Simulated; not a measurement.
# Ce2Sn2, PBE +U: a self-consistent calculation at fixed positions

Program: an electronic-structure code (development build), plane waves with its own PAW datasets. The cell is a known structure type with other elements put in, at an estimated volume. It was generated, and needn't be a real material.

## Input

Lengths are in Å, energies in eV and positions fractional. Keys for the starting density, mixing and convergence are left out.

```yaml
crystal:
  lattice:
    - [3.12017551, 3.12017551, 6.24035103]
    - [6.24035103, 3.12017551, 3.12017551]
    - [3.12017551, 6.24035103, 3.12017551]
  atoms:
    - { symbol: Ce, position: [0.0, 0.0, 0.0], spin: 1.0 }
    - { symbol: Ce, position: [0.5, 0.5, 0.5], spin: -1.0 }
    - { symbol: Sn, position: [0.25, 0.25, 0.25] }
    - { symbol: Sn, position: [0.75, 0.75, 0.75] }
kpoints:
  mp_grid: { grid: [5, 5, 5], shift: [0.0, 0.0, 0.0] }
magnetization:
  spin_polarized: true
scf:
  occupations: { method: methfessel_paxton, width: 0.1246 }
hamiltonian:
  pseudopotentials: { kind: paw }
  xc: pbe
  hubbard:
    projectors: all-electron-ortho-atomic
    sites: [{ species: Ce, l: f, u_eff: 7.5 }]
basis:
  ecutwfc: 420
```

## Result

- Free energy: -25199.9756 eV per cell, -6299.9939 eV per atom (its zero depends on the PAW datasets)
- Energy extrapolated to zero smearing: -25199.9767 eV per cell
- Valence electrons: 52
- k-points at the start of the run: 63 (the crystal's symmetry wasn't imposed)
- Spin: collinear
- Total spin moment of the cell: about 0.0 μB

Electrons near each atom are the smooth valence density's integral over a sphere (radii in Å: Ce 1.40, Sn 1.40). The spheres may overlap, only waves up to 11 Å⁻¹ are summed, and the values aren't ionic charges. The spin moments are the program's own, from other spheres that don't overlap.

| Atom | Electrons | Spin moment, μB |
|---|---|---|
| Ce 1 | 9.36 | 1.02 |
| Ce 2 | 9.36 | -1.02 |
| Sn 3 | 12.41 | 0.00 |
| Sn 4 | 12.41 | 0.00 |

Long-wave Fourier components of the smooth valence density, as its integral over the cell times exp(-iG·r), in electrons:

| h k l | d, Å | Re | Im |
|---|---|---|---|
| 0 1 1 | 3.603 | -6.96 | 0.00 |
| 1 0 1 | 3.603 | -6.96 | 0.00 |
| 1 1 0 | 3.603 | -6.96 | 0.00 |
| 2 2 2 | 3.603 | -6.96 | 0.00 |
| 1 1 2 | 3.120 | 26.5 | 0.00 |
| 1 2 1 | 3.120 | 26.5 | 0.00 |
| 2 1 1 | 3.120 | 26.5 | 0.00 |
| 0 1 -1 | 2.206 | 16.3 | 0.00 |
| 1 0 -1 | 2.206 | 16.3 | 0.00 |
| 1 -1 0 | 2.206 | 16.3 | 0.00 |
| 3 2 3 | 2.206 | 16.3 | 0.00 |
| 3 3 2 | 2.206 | 16.3 | 0.00 |
| 2 3 3 | 2.206 | 16.3 | 0.00 |
| 0 0 2 | 1.881 | -7.14 | 0.00 |

This state isn't known to be the ground state. An open f shell has many self-consistent states, and a run often ends in a higher one.
